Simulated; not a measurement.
# SrTiO3, HSE06: a self-consistent calculation at fixed positions

Program: an electronic-structure code (development build), plane waves with its own PAW datasets. The cell is strained, with displaced atoms. It was generated, and needn't be a real material.

## Input

Lengths are in Å, energies in eV and positions fractional. Keys for the starting density, mixing and convergence are left out.

```yaml
crystal:
  lattice:
    - [3.857513, -0.011344, -0.003233]
    - [-0.011344, 3.815083, 0.036475]
    - [-0.003233, 0.036475, 3.862188]
  atoms:
    - { symbol: Sr, position: [0.479489, 0.521775, 0.492839], spin: 0.0 }
    - { symbol: Ti, position: [0.012763, 0.965816, 0.041755], spin: 1.0 }
    - { symbol: O, position: [0.491464, 0.999126, 0.977326], spin: 0.0 }
    - { symbol: O, position: [0.02254, 0.481006, 0.99335], spin: 0.0 }
    - { symbol: O, position: [0.978404, 0.97006, 0.497129], spin: 0.0 }
kpoints:
  mp_grid: { grid: [3, 3, 3], shift: [0, 0, 0] }
magnetization:
  spin_polarized: true
scf:
  occupations: { method: fermi_dirac }
hamiltonian:
  pseudopotentials: { kind: paw }
  xc: hse06
basis:
  ecutwfc: 420
```

## Result

The hybrid ran on the mesh above. Its free energy and density were then corrected to a 5×5×5 mesh, by adding the change that a PBE run showed between the two meshes.

- Free energy: -7755.7923 eV per cell, -1551.1585 eV per atom (its zero depends on the PAW datasets)
- Valence electrons: 40
- k-points at the start of the run: 14
- Spin: collinear, with every site's spin moment under 0.01 μB

Electrons near each atom are the smooth valence density's integral over a sphere (radii in Å: Sr 1.40, Ti 1.40, O 0.95). The spheres may overlap, only waves up to 11 Å⁻¹ are summed, and the values aren't ionic charges.

| Atom | Electrons |
|---|---|
| Sr 1 | 8.10 |
| Ti 2 | 12.49 |
| O 3 | 5.81 |
| O 4 | 5.83 |
| O 5 | 5.84 |

Long-wave Fourier components of the smooth valence density, as its integral over the cell times exp(-iG·r), in electrons:

| h k l | d, Å | Re | Im |
|---|---|---|---|
| 0 0 1 | 3.862 | 7.27 | -1.62 |
| 1 0 0 | 3.857 | 7.50 | -1.78 |
| 0 1 0 | 3.814 | 7.35 | 2.99 |
| 0 1 1 | 2.740 | 6.54 | -1.65 |
| 1 0 -1 | 2.731 | 6.27 | 0.66 |
| 1 0 1 | 2.727 | 6.09 | -3.47 |
| 1 -1 0 | 2.720 | 6.11 | -0.18 |
| 1 1 0 | 2.704 | 6.08 | 2.04 |
| 0 1 -1 | 2.688 | 5.54 | 0.68 |
| 1 -1 -1 | 2.240 | -7.93 | 0.82 |
| 1 1 1 | 2.228 | -7.86 | -2.78 |
| 1 -1 1 | 2.209 | -8.53 | -3.54 |
| 1 1 -1 | 2.202 | -8.20 | 1.70 |
| 0 0 2 | 1.931 | 14.6 | -0.87 |

This state isn't known to be the ground state. A hybrid can settle in a wrong state on a partly filled d or f shell, so these values are doubtful.
